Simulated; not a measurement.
# Rh2V2, a composed functional: a self-consistent calculation at fixed positions

Program: an electronic-structure code (development build), plane waves with its own PAW datasets. The cell is a known structure type with other elements put in, at an estimated volume. It was generated, and needn't be a real material.

## Input

Lengths are in Å, energies in eV and positions fractional. Keys for the starting density, mixing and convergence are left out.

```yaml
crystal:
  lattice:
    - [3.845889, 0.0, 0.0]
    - [0.0, 3.845889, 0.0]
    - [0.0, 0.0, 3.612385]
  atoms:
    - { symbol: Rh, position: [0.0, 0.0, 0.0] }
    - { symbol: V, position: [0.0, 0.5, 0.5] }
    - { symbol: V, position: [0.5, 0.0, 0.5] }
    - { symbol: Rh, position: [0.5, 0.5, 0.0] }
kpoints:
  mp_grid: { grid: [5, 5, 5], shift: [0.5, 0.5, 0.0] }
magnetization:
  spin_polarized: false
scf:
  occupations: { method: fermi_dirac }
  lower_state_search: "off"
hamiltonian:
  pseudopotentials: { kind: paw }
  xc:
    exchange: { pbe: { weight: 1.0, kappa: 0.49, mu: 0.1551 } }
    correlation: lda
basis:
  ecutwfc: 420
```

## Result

- Free energy: -18628.3909 eV per cell, -4657.0977 eV per atom (its zero depends on the PAW datasets)
- Energy extrapolated to zero smearing: -18628.3265 eV per cell
- Valence electrons: 60
- k-points at the start of the run: 18
- Spin: not polarised

Electrons near each atom are the smooth valence density's integral over a sphere (radii in Å: Rh 1.40, V 1.40). The spheres may overlap, only waves up to 11 Å⁻¹ are summed, and the values aren't ionic charges.

| Atom | Electrons |
|---|---|
| Rh 1 | 16.61 |
| V 2 | 12.50 |
| V 3 | 12.50 |
| Rh 4 | 16.61 |

Long-wave Fourier components of the smooth valence density, as its integral over the cell times exp(-iG·r), in electrons:

| h k l | d, Å | Re | Im |
|---|---|---|---|
| 0 0 1 | 3.612 | 5.65 | 0.00 |
| 1 1 0 | 2.720 | 4.17 | 0.00 |
| 1 -1 0 | 2.720 | 4.17 | 0.00 |
| 1 1 1 | 2.173 | 27.5 | 0.00 |
| 1 1 -1 | 2.173 | 27.5 | 0.00 |
| 1 -1 1 | 2.173 | 27.5 | 0.00 |
| 1 -1 -1 | 2.173 | 27.5 | 0.00 |
| 0 2 0 | 1.923 | 23.3 | 0.00 |
| 2 0 0 | 1.923 | 23.3 | 0.00 |
| 0 0 2 | 1.806 | 21.2 | 0.00 |
| 0 2 1 | 1.697 | 0.80 | 0.00 |
| 0 2 -1 | 1.697 | 0.80 | 0.00 |
| 2 0 1 | 1.697 | 0.80 | 0.00 |
| 2 0 -1 | 1.697 | 0.80 | 0.00 |

This state isn't known to be the ground state.
